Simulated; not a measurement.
# BZr, HSE06: a self-consistent calculation at fixed positions

Program: an electronic-structure code (development build), plane waves with its own PAW datasets. The cell is a known structure type with other elements put in, then strained and with its atoms displaced. It was generated, and needn't be a real material.

## Input

Lengths are in Å, energies in eV and positions fractional. Keys for the starting density, mixing and convergence are left out.

```yaml
crystal:
  lattice:
    - [2.893844, -0.02891, -0.022895]
    - [-0.02891, 2.818038, -0.01928]
    - [-0.022895, -0.01928, 2.929797]
  atoms:
    - { symbol: B, position: [0.608136, 0.530519, 0.524696] }
    - { symbol: Zr, position: [0.033153, 0.019738, 0.989898] }
kpoints:
  mp_grid: { grid: [4, 4, 4], shift: [0, 0, 0] }
magnetization:
  spin_polarized: false
scf:
  occupations: { method: fermi_dirac, width: 0.022 }
hamiltonian:
  pseudopotentials: { kind: paw }
  xc: hse06
basis:
  ecutwfc: 420
```

## Result

The hybrid ran on the mesh above. Its free energy and density were then corrected to a 6×6×6 mesh, by adding the change that a PBE run showed between the two meshes.

- Free energy: -4341.2592 eV per cell, -2170.6296 eV per atom (its zero depends on the PAW datasets)
- Valence electrons: 15
- k-points at the start of the run: 36
- Spin: not polarised

Electrons near each atom are the smooth valence density's integral over a sphere (radii in Å: B 1.15, Zr 1.40). The spheres may overlap, only waves up to 11 Å⁻¹ are summed, and the values aren't ionic charges.

| Atom | Electrons |
|---|---|
| B 1 | 2.90 |
| Zr 2 | 10.63 |

Long-wave Fourier components of the smooth valence density, as its integral over the cell times exp(-iG·r), in electrons:

| h k l | d, Å | Re | Im |
|---|---|---|---|
| 0 0 1 | 2.929 | 4.47 | 0.61 |
| 1 0 0 | 2.893 | 4.60 | -0.28 |
| 0 1 0 | 2.817 | 4.23 | -0.42 |
| 1 0 -1 | 2.075 | 3.72 | -1.20 |
| 0 1 -1 | 2.045 | 3.73 | -0.61 |
| 1 0 1 | 2.042 | 3.50 | -0.88 |
| 1 -1 0 | 2.039 | 3.70 | -0.56 |
| 0 1 1 | 2.017 | 3.59 | -0.39 |
| 1 1 0 | 1.998 | 3.18 | -1.40 |
| 1 -1 -1 | 1.675 | 1.89 | -0.25 |
| 1 -1 1 | 1.673 | 1.96 | 0.03 |
| 1 1 -1 | 1.667 | 1.76 | -0.70 |
| 1 1 1 | 1.635 | 1.89 | -0.48 |
| 0 0 2 | 1.465 | 1.30 | 0.15 |

This state isn't known to be the ground state.
